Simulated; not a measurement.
# ReAg2Cl6, r2SCAN: a self-consistent calculation at fixed positions

Program: an electronic-structure code (development build), plane waves with its own PAW datasets. The cell is strained, with displaced atoms. It was generated, and needn't be a real material.

## Input

Lengths are in Å, energies in eV and positions fractional. Keys for the starting density, mixing and convergence are left out.

```yaml
crystal:
  lattice:
    - [6.713969, 0.064638, 0.02728]
    - [-3.301006, 5.80049, -0.012799]
    - [-3.31518, 1.912774, 5.684748]
  atoms:
    - { symbol: Re, position: [0.510354, 0.526997, 0.492841] }
    - { symbol: Ag, position: [0.766536, 0.219517, 0.313371] }
    - { symbol: Ag, position: [0.246129, 0.760278, 0.715196] }
    - { symbol: Cl, position: [0.370374, 0.264639, 0.243376] }
    - { symbol: Cl, position: [0.705515, 0.823157, 0.278623] }
    - { symbol: Cl, position: [0.154535, 0.616944, 0.243239] }
    - { symbol: Cl, position: [0.603905, 0.728078, 0.770317] }
    - { symbol: Cl, position: [0.28552, 0.177799, 0.766411] }
    - { symbol: Cl, position: [0.862583, 0.393975, 0.734197] }
kpoints:
  mp_grid: { grid: [3, 3, 3], shift: [0.5, 0.0, 0.5] }
magnetization:
  spin_polarized: false
scf:
  occupations: { method: fermi_dirac, width: 0.138 }
  lower_state_search: "off"
hamiltonian:
  pseudopotentials: { kind: paw }
  xc: r2scan
basis:
  ecutwfc: 500
```

## Result

- Free energy: -32594.6650 eV per cell, -3621.6294 eV per atom (its zero depends on the PAW datasets)
- Energy extrapolated to zero smearing: -32594.4288 eV per cell
- Valence electrons: 95
- k-points at the start of the run: 14
- Spin: not polarised

Electrons near each atom are the smooth valence density's integral over a sphere (radii in Å: Re 1.40, Ag 1.40, Cl 1.28). The spheres may overlap, only waves up to 11 Å⁻¹ are summed, and the values aren't ionic charges.

| Atom | Electrons |
|---|---|
| Re 1 | 13.64 |
| Ag 2 | 17.81 |
| Ag 3 | 17.92 |
| Cl 4 | 6.17 |
| Cl 5 | 6.47 |
| Cl 6 | 6.24 |
| Cl 7 | 6.25 |
| Cl 8 | 6.19 |
| Cl 9 | 6.22 |

Long-wave Fourier components of the smooth valence density, as its integral over the cell times exp(-iG·r), in electrons:

| h k l | d, Å | Re | Im |
|---|---|---|---|
| 0 0 1 | 5.698 | -22.1 | 0.47 |
| 1 0 0 | 5.562 | -14.4 | -0.57 |
| 0 1 0 | 5.519 | -12.8 | 2.46 |
| 1 -1 -1 | 5.456 | -9.68 | -1.12 |
| 1 0 -1 | 4.821 | -14.9 | -4.78 |
| 0 1 1 | 4.818 | -14.3 | -1.44 |
| 1 -1 0 | 4.798 | -14.1 | 5.26 |
| 1 0 1 | 3.466 | 30.0 | -4.76 |
| 0 1 -1 | 3.447 | 29.2 | 1.77 |
| 1 -1 -2 | 3.423 | 31.5 | -1.78 |
| 1 1 0 | 3.393 | 23.9 | -2.23 |
| 2 -1 -1 | 3.356 | 24.2 | -1.42 |
| 1 -2 -1 | 3.337 | 28.5 | 0.10 |
| 1 -1 1 | 2.950 | 5.72 | -3.96 |

This state isn't known to be the ground state.
